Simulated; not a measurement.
# Mg2Br4, LDA with spin-orbit coupling: a self-consistent calculation at fixed positions

Program: an electronic-structure code (development build), plane waves with its own PAW datasets. The cell is a crystal's, with a point defect. It was generated, and needn't be a real material.

## Input

Lengths are in Å, energies in eV and positions fractional. Keys for the starting density, mixing and convergence are left out.

```yaml
crystal:
  lattice:
    - [5.608622, 3.317165, 0.044797]
    - [-1.823119, 3.236761, -0.01316]
    - [3.763483, 0.042724, 6.22904]
  atoms:
    - { symbol: Mg, position: [0.03014, 0.002796, 0.962234] }
    - { symbol: Br, position: [0.4868, 0.498067, 0.026874] }
    - { symbol: Br, position: [0.076541, 0.52441, 0.283872] }
    - { symbol: Mg, position: [0.552795, 0.180928, 0.26009] }
    - { symbol: Br, position: [0.46565, 0.861104, 0.768469] }
    - { symbol: Br, position: [0.943469, 0.346213, 0.768355] }
kpoints:
  mp_grid: { grid: [3, 5, 3], shift: [0.5, 0.5, 0.0] }
magnetization:
  noncollinear: true
  spin_orbit: true
scf:
  occupations: { method: fermi_dirac }
hamiltonian:
  pseudopotentials: { kind: paw_fr }
  xc: lda
total_charge: -2
basis:
  ecutwfc: 420
```

## Result

- Free energy: -14568.7461 eV per cell, -2428.1244 eV per atom (its zero depends on the PAW datasets)
- Energy extrapolated to zero smearing: -14568.7358 eV per cell
- Valence electrons: 50
- k-points at the start of the run: 23
- Spin: spinor wavefunctions, with every site's spin moment under 0.01 μB

Electrons near each atom are the smooth valence density's integral over a sphere (radii in Å: Mg 1.40, Br 1.40). The spheres may overlap, only waves up to 11 Å⁻¹ are summed, and the values aren't ionic charges.

| Atom | Electrons |
|---|---|
| Mg 1 | 9.27 |
| Br 2 | 6.60 |
| Br 3 | 6.31 |
| Mg 4 | 9.08 |
| Br 5 | 6.33 |
| Br 6 | 6.32 |

Long-wave Fourier components of the smooth valence density, as its integral over the cell times exp(-iG·r), in electrons:

| h k l | d, Å | Re | Im |
|---|---|---|---|
| 0 0 1 | 6.199 | 13.8 | -2.14 |
| 1 0 1 | 5.800 | 2.43 | 4.55 |
| 1 0 0 | 5.734 | -0.53 | -0.93 |
| 0 1 -1 | 3.565 | 10.4 | -3.03 |
| 0 1 0 | 3.551 | 3.64 | -6.75 |
| 1 0 2 | 3.512 | 8.18 | 2.30 |
| 1 0 -1 | 3.468 | 2.38 | -7.38 |
| 2 0 1 | 3.257 | -0.29 | -1.76 |
| 1 1 0 | 3.256 | 4.73 | 1.88 |
| 1 -1 1 | 3.197 | 2.94 | 3.65 |
| 0 0 2 | 3.100 | -6.69 | 5.63 |
| 2 0 2 | 2.900 | -0.82 | 6.04 |
| 1 1 1 | 2.884 | 23.5 | -0.45 |
| 1 1 -1 | 2.882 | -4.25 | -4.47 |

This state isn't known to be the ground state.
